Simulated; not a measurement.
# CdGa2Se4, a composed functional: a self-consistent calculation at fixed positions

Program: an electronic-structure code (development build), plane waves with its own PAW datasets. The cell is a known structure type with other elements put in, at an estimated volume, with no exact symmetry. It was generated, and needn't be a real material.

## Input

Lengths are in Å, energies in eV and positions fractional. Keys for the starting density, mixing and convergence are left out.

```yaml
crystal:
  lattice:
    - [-0.04997836, 5.64836825, 0.0885758]
    - [5.76202623, -0.04997836, -0.04916181]
    - [2.90366902, 2.71335223, -5.61696655]
  atoms:
    - { symbol: Cd, position: [0.998644, 0.015625, 0.009262] }
    - { symbol: Ga, position: [0.75057, 0.247071, 0.51082] }
    - { symbol: Ga, position: [0.486656, 0.498329, 0.014281] }
    - { symbol: Se, position: [0.389954, 0.412173, 0.72312] }
    - { symbol: Se, position: [0.582936, 0.133297, 0.284038] }
    - { symbol: Se, position: [0.881796, 0.884252, 0.687809] }
    - { symbol: Se, position: [0.134271, 0.610529, 0.271734] }
kpoints:
  mp_grid: { grid: [4, 4, 3], shift: [0.0, 0.0, 0.5] }
magnetization:
  spin_polarized: false
scf:
  occupations: { method: fermi_dirac }
  lower_state_search: "off"
hamiltonian:
  pseudopotentials: { kind: paw }
  xc: { exchange: r2scan, correlation: pbesol }
basis:
  ecutwfc: 500
```

## Result

- Free energy: -37809.1358 eV per cell, -5401.3051 eV per atom (its zero depends on the PAW datasets)
- Energy extrapolated to zero smearing: -37809.1358 eV per cell
- Valence electrons: 110
- k-points at the start of the run: 26
- Spin: not polarised

Electrons near each atom are the smooth valence density's integral over a sphere (radii in Å: Cd 1.40, Ga 1.40, Se 1.40). The spheres may overlap, only waves up to 11 Å⁻¹ are summed, and the values aren't ionic charges.

| Atom | Electrons |
|---|---|
| Cd 1 | 18.64 |
| Ga 2 | 12.22 |
| Ga 3 | 11.99 |
| Se 4 | 15.10 |
| Se 5 | 15.14 |
| Se 6 | 15.15 |
| Se 7 | 15.13 |

Long-wave Fourier components of the smooth valence density, as its integral over the cell times exp(-iG·r), in electrons:

| h k l | d, Å | Re | Im |
|---|---|---|---|
| 0 0 1 | 5.634 | 4.69 | -2.05 |
| 0 1 1 | 5.164 | 1.24 | 7.41 |
| 1 0 0 | 5.111 | 2.79 | 7.33 |
| 0 1 0 | 5.095 | 3.30 | -12.3 |
| 1 0 1 | 4.987 | 0.90 | -12.3 |
| 1 -1 0 | 4.067 | 16.2 | 2.55 |
| 1 1 1 | 3.998 | 16.0 | -4.67 |
| 1 -1 -1 | 3.352 | 34.3 | -40.1 |
| 1 1 0 | 3.276 | 35.1 | 45.0 |
| 1 -1 1 | 3.246 | 26.9 | 43.6 |
| 1 1 2 | 3.245 | 34.6 | -47.5 |
| 1 0 -1 | 3.172 | 7.57 | -12.8 |
| 0 1 2 | 3.171 | 12.8 | -11.5 |
| 0 1 -1 | 3.123 | 3.97 | 6.91 |

This state isn't known to be the ground state.
